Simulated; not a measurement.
# Cl8Pa2, r2SCAN: a self-consistent calculation at fixed positions

Program: an electronic-structure code (development build), plane waves with its own PAW datasets. The cell is strained, with displaced atoms. It was generated, and needn't be a real material.

## Input

Lengths are in Å, energies in eV and positions fractional. Keys for the starting density, mixing and convergence are left out.

```yaml
crystal:
  lattice:
    - [-4.390199, 4.398757, 3.853065]
    - [4.400283, -4.391123, 3.855809]
    - [4.285108, 4.286032, -3.844516]
  atoms:
    - { symbol: Cl, position: [0.350533, 0.814676, 0.549776] }
    - { symbol: Cl, position: [0.787462, 0.71006, 0.449732] }
    - { symbol: Cl, position: [0.723967, 0.786406, 0.934594] }
    - { symbol: Cl, position: [0.750258, 0.338852, 0.032735] }
    - { symbol: Cl, position: [0.661537, 0.182793, 0.486521] }
    - { symbol: Cl, position: [0.265169, 0.690333, 0.983075] }
    - { symbol: Cl, position: [0.308147, 0.189469, 0.073803] }
    - { symbol: Cl, position: [0.210952, 0.272163, 0.560197] }
    - { symbol: Pa, position: [0.094734, 0.867728, 0.253627] }
    - { symbol: Pa, position: [0.910971, 0.162555, 0.785549] }
kpoints:
  mp_grid: { grid: [3, 3, 3], shift: [0.0, 0.0, 0.5] }
magnetization:
  spin_polarized: false
scf:
  occupations: { method: fermi_dirac }
  lower_state_search: "off"
hamiltonian:
  pseudopotentials: { kind: paw }
  xc: r2scan
basis:
  ecutwfc: 500
```

## Result

- Free energy: -36003.1765 eV per cell, -3600.3176 eV per atom (its zero depends on the PAW datasets)
- Energy extrapolated to zero smearing: -36002.9281 eV per cell
- Valence electrons: 82
- k-points at the start of the run: 14
- Spin: not polarised

Electrons near each atom are the smooth valence density's integral over a sphere (radii in Å: Cl 1.28, Pa 1.40). The spheres may overlap, only waves up to 11 Å⁻¹ are summed, and the values aren't ionic charges.

| Atom | Electrons |
|---|---|
| Cl 1 | 6.24 |
| Cl 2 | 6.18 |
| Cl 3 | 6.22 |
| Cl 4 | 6.22 |
| Cl 5 | 6.29 |
| Cl 6 | 6.18 |
| Cl 7 | 6.19 |
| Cl 8 | 6.22 |
| Pa 9 | 9.46 |
| Pa 10 | 9.49 |

Long-wave Fourier components of the smooth valence density, as its integral over the cell times exp(-iG·r), in electrons:

| h k l | d, Å | Re | Im |
|---|---|---|---|
| 1 -1 0 | 6.216 | -0.17 | -2.18 |
| 0 0 1 | 6.067 | 1.58 | 0.57 |
| 0 1 0 | 5.772 | 11.7 | -0.29 |
| 1 0 0 | 5.771 | 8.16 | 0.28 |
| 0 1 -1 | 5.759 | -13.5 | 0.07 |
| 1 0 -1 | 5.757 | 9.11 | 1.09 |
| 1 -1 -1 | 4.342 | 19.3 | 1.63 |
| 1 -1 1 | 4.341 | -19.3 | -1.18 |
| 1 1 -1 | 3.854 | -0.39 | -0.61 |
| 1 -2 0 | 3.497 | -2.42 | -1.60 |
| 2 -1 0 | 3.496 | 3.79 | 0.52 |
| 1 -2 1 | 3.494 | 8.31 | -2.61 |
| 2 -1 -1 | 3.493 | 0.08 | 2.73 |
| 0 1 1 | 3.446 | 3.36 | -0.87 |

This state isn't known to be the ground state.
